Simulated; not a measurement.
# Bi4Cu4S8, r2SCAN +U: a self-consistent calculation at fixed positions

Program: an electronic-structure code (development build), plane waves with its own PAW datasets. The cell matches entry 8103993 of the Crystallography Open Database, at 0.973 times its volume per atom.

## Input

Lengths are in Å, energies in eV and positions fractional. Keys for the starting density, mixing and convergence are left out.

```yaml
crystal:
  lattice:
    - [6.0686666, 0.0, 0.0]
    - [0.0, 3.85422254, 0.0]
    - [0.0, 0.0, 14.37852892]
  atoms:
    - { symbol: Bi, position: [0.228, 0.25, 0.063] }
    - { symbol: Bi, position: [0.272, 0.75, 0.563] }
    - { symbol: Bi, position: [0.728, 0.25, 0.437] }
    - { symbol: Bi, position: [0.772, 0.75, 0.937] }
    - { symbol: Cu, position: [0.25, 0.25, 0.825] }
    - { symbol: Cu, position: [0.25, 0.75, 0.325] }
    - { symbol: Cu, position: [0.75, 0.25, 0.675] }
    - { symbol: Cu, position: [0.75, 0.75, 0.175] }
    - { symbol: S, position: [0.875, 0.25, 0.825] }
    - { symbol: S, position: [0.625, 0.75, 0.325] }
    - { symbol: S, position: [0.375, 0.25, 0.675] }
    - { symbol: S, position: [0.125, 0.75, 0.175] }
    - { symbol: S, position: [0.625, 0.25, 0.097] }
    - { symbol: S, position: [0.875, 0.75, 0.597] }
    - { symbol: S, position: [0.125, 0.25, 0.403] }
    - { symbol: S, position: [0.375, 0.75, 0.903] }
kpoints:
  mp_grid: { grid: [3, 5, 2], shift: [0.0, 0.0, 0.5] }
magnetization:
  spin_polarized: false
scf:
  occupations: { method: fermi_dirac }
  lower_state_search: "off"
hamiltonian:
  pseudopotentials: { kind: paw }
  xc: r2scan
  hubbard:
    projectors: all-electron-ortho-atomic
    sites: [{ species: Cu, l: d, u_eff: 1.59 }]
basis:
  ecutwfc: 500
```

## Result

- Free energy: -83420.3320 eV per cell, -5213.7707 eV per atom (its zero depends on the PAW datasets)
- Energy extrapolated to zero smearing: -83420.3312 eV per cell
- Valence electrons: 184
- k-points at the start of the run: 6
- Spin: not polarised

Electrons near each atom are the smooth valence density's integral over a sphere (radii in Å: Bi 1.40, Cu 1.40, S 1.32). The spheres may overlap, only waves up to 11 Å⁻¹ are summed, and the values aren't ionic charges.

| Atom | Electrons |
|---|---|
| Bi 1 | 12.77 |
| Bi 2 | 12.77 |
| Bi 3 | 12.77 |
| Bi 4 | 12.77 |
| Cu 5 | 18.75 |
| Cu 6 | 18.75 |
| Cu 7 | 18.75 |
| Cu 8 | 18.75 |
| S 9 | 5.48 |
| S 10 | 5.48 |
| S 11 | 5.48 |
| S 12 | 5.48 |
| S 13 | 5.44 |
| S 14 | 5.44 |
| S 15 | 5.44 |
| S 16 | 5.44 |

Eigenvalues of the Hubbard occupation matrices (for one spin):

- Cu 5 3d: 0.97 0.98 0.98 0.99 0.99
- Cu 6 3d: 0.97 0.98 0.98 0.99 0.99
- Cu 7 3d: 0.97 0.98 0.98 0.99 0.99
- Cu 8 3d: 0.97 0.98 0.98 0.99 0.99

Long-wave Fourier components of the smooth valence density, as its integral over the cell times exp(-iG·r), in electrons:

| h k l | d, Å | Re | Im |
|---|---|---|---|
| 0 0 2 | 7.189 | -10.8 | 0.00 |
| 1 0 1 | 5.591 | 1.10 | 0.00 |
| 1 0 -1 | 5.591 | 1.10 | 0.00 |
| 1 0 2 | 4.637 | 25.2 | 0.00 |
| 1 0 -2 | 4.637 | -25.2 | 0.00 |
| 1 0 3 | 3.761 | -5.32 | 0.00 |
| 1 0 -3 | 3.761 | -5.32 | 0.00 |
| 0 1 1 | 3.723 | 46.4 | 0.00 |
| 0 1 -1 | 3.723 | -46.4 | 0.00 |
| 0 0 4 | 3.595 | -34.2 | 0.00 |
| 1 1 1 | 3.173 | -47.1 | 0.00 |
| 1 1 -1 | 3.173 | -47.1 | 0.00 |
| 1 -1 1 | 3.173 | 47.1 | 0.00 |
| 1 -1 -1 | 3.173 | 47.1 | 0.00 |

This state isn't known to be the ground state.
